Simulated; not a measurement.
# KNb4O6, r2SCAN: a self-consistent calculation at fixed positions

Program: an electronic-structure code (development build), plane waves with its own PAW datasets. The cell matches entry 1544561 of the Crystallography Open Database, at 1.049 times its volume per atom.

## Input

Lengths are in Å, energies in eV and positions fractional. Keys for the starting density, mixing and convergence are left out.

```yaml
crystal:
  lattice:
    - [4.205922, 0.0, 0.0]
    - [0.0, 4.205922, 0.0]
    - [0.0, 0.0, 8.388272]
  atoms:
    - { symbol: K, position: [0.0, 0.0, 0.0] }
    - { symbol: Nb, position: [0.0, 0.5, 0.5] }
    - { symbol: Nb, position: [0.5, 0.0, 0.5] }
    - { symbol: Nb, position: [0.5, 0.5, 0.2418] }
    - { symbol: Nb, position: [0.5, 0.5, 0.7582] }
    - { symbol: O, position: [0.5, 0.5, 0.0] }
    - { symbol: O, position: [0.5, 0.0, 0.247] }
    - { symbol: O, position: [0.0, 0.5, 0.247] }
    - { symbol: O, position: [0.5, 0.0, 0.753] }
    - { symbol: O, position: [0.0, 0.5, 0.753] }
    - { symbol: O, position: [0.0, 0.0, 0.5] }
kpoints:
  mp_grid: { grid: [4, 4, 2], shift: [0.0, 0.0, 0.0] }
magnetization:
  spin_polarized: false
scf:
  occupations: { method: fermi_dirac }
  lower_state_search: "off"
hamiltonian:
  pseudopotentials: { kind: paw }
  xc: r2scan
basis:
  ecutwfc: 500
```

## Result

- Free energy: -23220.1188 eV per cell, -2110.9199 eV per atom (its zero depends on the PAW datasets)
- Energy extrapolated to zero smearing: -23220.0682 eV per cell
- Valence electrons: 97
- k-points at the start of the run: 12
- Spin: not polarised

Electrons near each atom are the smooth valence density's integral over a sphere (radii in Å: K 1.40, Nb 1.40, O 0.95). The spheres may overlap, only waves up to 11 Å⁻¹ are summed, and the values aren't ionic charges.

| Atom | Electrons |
|---|---|
| K 1 | 7.86 |
| Nb 2 | 11.62 |
| Nb 3 | 11.62 |
| Nb 4 | 11.49 |
| Nb 5 | 11.49 |
| O 6 | 5.72 |
| O 7 | 5.76 |
| O 8 | 5.76 |
| O 9 | 5.76 |
| O 10 | 5.76 |
| O 11 | 5.84 |

Long-wave Fourier components of the smooth valence density, as its integral over the cell times exp(-iG·r), in electrons:

| h k l | d, Å | Re | Im |
|---|---|---|---|
| 0 0 1 | 8.388 | -13.7 | 0.00 |
| 0 1 0 | 4.206 | -11.7 | 0.00 |
| 1 0 0 | 4.206 | -11.7 | 0.00 |
| 0 0 2 | 4.194 | -3.40 | 0.00 |
| 0 1 1 | 3.760 | -4.55 | 0.00 |
| 0 1 -1 | 3.760 | -4.55 | 0.00 |
| 1 0 1 | 3.760 | -4.55 | 0.00 |
| 1 0 -1 | 3.760 | -4.55 | 0.00 |
| 1 1 0 | 2.974 | -3.83 | 0.00 |
| 1 -1 0 | 2.974 | -3.83 | 0.00 |
| 0 1 2 | 2.970 | 17.7 | 0.00 |
| 0 1 -2 | 2.970 | 17.7 | 0.00 |
| 1 0 2 | 2.970 | 17.7 | 0.00 |
| 1 0 -2 | 2.970 | 17.7 | 0.00 |

This state isn't known to be the ground state.
